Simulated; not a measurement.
# Sn7Gd3, PBE: a self-consistent calculation at fixed positions

Program: an electronic-structure code (development build), plane waves with its own PAW datasets. The cell is strained, with displaced atoms. It was generated, and needn't be a real material.

## Input

Lengths are in Å, energies in eV and positions fractional. Keys for the starting density, mixing and convergence are left out.

```yaml
crystal:
  lattice:
    - [4.444011, -0.003857, 0.002261]
    - [2.233473, -13.219667, 0.011503]
    - [-0.002221, 0.003428, -4.374212]
  atoms:
    - { symbol: Sn, position: [0.186784, 0.6165, 0.421365] }
    - { symbol: Sn, position: [0.871339, 0.395543, 0.501775] }
    - { symbol: Sn, position: [0.210091, 0.796931, 0.982371] }
    - { symbol: Sn, position: [0.911033, 0.176874, 0.963549] }
    - { symbol: Gd, position: [0.941007, 0.019724, 0.519574] }
    - { symbol: Sn, position: [0.444664, 0.185338, 0.463456] }
    - { symbol: Sn, position: [0.645811, 0.814778, 0.468772] }
    - { symbol: Sn, position: [0.536742, 0.99183, 0.04796] }
    - { symbol: Gd, position: [0.305824, 0.356234, 0.001688] }
    - { symbol: Gd, position: [0.668664, 0.652645, 0.990749] }
kpoints:
  mp_grid: { grid: [4, 2, 4], shift: [0.5, 0.0, 0.5] }
magnetization:
  spin_polarized: false
scf:
  occupations: { method: fermi_dirac }
  lower_state_search: "off"
hamiltonian:
  pseudopotentials: { kind: paw }
  xc: pbe
basis:
  ecutwfc: 420
```

## Result

- Free energy: -70146.8710 eV per cell, -7014.6871 eV per atom (its zero depends on the PAW datasets)
- Energy extrapolated to zero smearing: -70145.6484 eV per cell
- Valence electrons: 152
- k-points at the start of the run: 16
- Spin: not polarised

Electrons near each atom are the smooth valence density's integral over a sphere (radii in Å: Sn 1.40, Gd 1.40). The spheres may overlap, only waves up to 11 Å⁻¹ are summed, and the values aren't ionic charges.

| Atom | Electrons |
|---|---|
| Sn 1 | 12.28 |
| Sn 2 | 12.25 |
| Sn 3 | 12.42 |
| Sn 4 | 12.36 |
| Gd 5 | 16.08 |
| Sn 6 | 12.37 |
| Sn 7 | 12.34 |
| Sn 8 | 12.34 |
| Gd 9 | 15.93 |
| Gd 10 | 16.10 |

Long-wave Fourier components of the smooth valence density, as its integral over the cell times exp(-iG·r), in electrons:

| h k l | d, Å | Re | Im |
|---|---|---|---|
| 0 1 0 | 13.218 | 9.86 | 0.72 |
| 0 2 0 | 6.609 | -11.6 | -5.40 |
| 0 3 0 | 4.406 | 20.7 | -11.4 |
| 1 1 0 | 4.384 | -5.80 | 3.08 |
| 1 0 0 | 4.381 | -2.31 | 4.58 |
| 0 0 1 | 4.374 | 3.95 | -6.62 |
| 0 1 -1 | 4.155 | -8.23 | 2.12 |
| 0 1 1 | 4.151 | -0.95 | 5.01 |
| 1 2 0 | 3.971 | 19.2 | 6.06 |
| 1 -1 0 | 3.965 | 2.50 | 18.1 |
| 0 2 -1 | 3.650 | -11.6 | 2.72 |
| 0 2 1 | 3.645 | -16.0 | -0.09 |
| 1 3 0 | 3.405 | 4.55 | -7.26 |
| 1 -2 0 | 3.399 | 2.25 | 9.80 |

This state isn't known to be the ground state.
